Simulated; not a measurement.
# BaZn4As3, PBE: a self-consistent calculation at fixed positions

Program: an electronic-structure code (development build), plane waves with its own PAW datasets. The cell is a known structure type with other elements put in, at an estimated volume. It was generated, and needn't be a real material.

## Input

Lengths are in Å, energies in eV and positions fractional. Keys for the starting density, mixing and convergence are left out.

```yaml
crystal:
  lattice:
    - [4.099549, 0.0, 0.0]
    - [0.0, 4.099549, 0.0]
    - [0.0, 0.0, 10.370272]
  atoms:
    - { symbol: Ba, position: [0.0, 0.0, 0.5] }
    - { symbol: Zn, position: [0.0, 0.5, 0.15487] }
    - { symbol: Zn, position: [0.5, 0.0, 0.15487] }
    - { symbol: Zn, position: [0.0, 0.5, 0.84513] }
    - { symbol: Zn, position: [0.5, 0.0, 0.84513] }
    - { symbol: As, position: [0.5, 0.5, 0.28373] }
    - { symbol: As, position: [0.5, 0.5, 0.71627] }
    - { symbol: As, position: [0.0, 0.0, 0.0] }
kpoints:
  mp_grid: { grid: [5, 5, 2], shift: [0.5, 0.5, 0.0] }
magnetization:
  spin_polarized: false
scf:
  occupations: { method: fermi_dirac }
  lower_state_search: "off"
hamiltonian:
  pseudopotentials: { kind: paw }
  xc: pbe
basis:
  ecutwfc: 420
```

## Result

- Free energy: -33796.4925 eV per cell, -4224.5616 eV per atom (its zero depends on the PAW datasets)
- Energy extrapolated to zero smearing: -33796.4376 eV per cell
- Valence electrons: 103
- k-points at the start of the run: 12
- Spin: not polarised

Electrons near each atom are the smooth valence density's integral over a sphere (radii in Å: Ba 1.40, Zn 1.40, As 1.40). The spheres may overlap, only waves up to 11 Å⁻¹ are summed, and the values aren't ionic charges.

| Atom | Electrons |
|---|---|
| Ba 1 | 7.33 |
| Zn 2 | 11.38 |
| Zn 3 | 11.38 |
| Zn 4 | 11.38 |
| Zn 5 | 11.38 |
| As 6 | 14.23 |
| As 7 | 14.23 |
| As 8 | 14.36 |

Long-wave Fourier components of the smooth valence density, as its integral over the cell times exp(-iG·r), in electrons:

| h k l | d, Å | Re | Im |
|---|---|---|---|
| 0 0 1 | 10.370 | 25.4 | 0.00 |
| 0 0 2 | 5.185 | -19.4 | 0.00 |
| 0 1 0 | 4.099 | -6.77 | 0.00 |
| 1 0 0 | 4.099 | -6.77 | 0.00 |
| 0 1 1 | 3.812 | 11.6 | 0.00 |
| 0 1 -1 | 3.812 | 11.6 | 0.00 |
| 1 0 1 | 3.812 | 11.6 | 0.00 |
| 1 0 -1 | 3.812 | 11.6 | 0.00 |
| 0 0 3 | 3.457 | -15.5 | 0.00 |
| 0 1 2 | 3.216 | 33.6 | 0.00 |
| 0 1 -2 | 3.216 | 33.6 | 0.00 |
| 1 0 2 | 3.216 | 33.6 | 0.00 |
| 1 0 -2 | 3.216 | 33.6 | 0.00 |
| 1 1 0 | 2.899 | -0.33 | 0.00 |

This state isn't known to be the ground state.
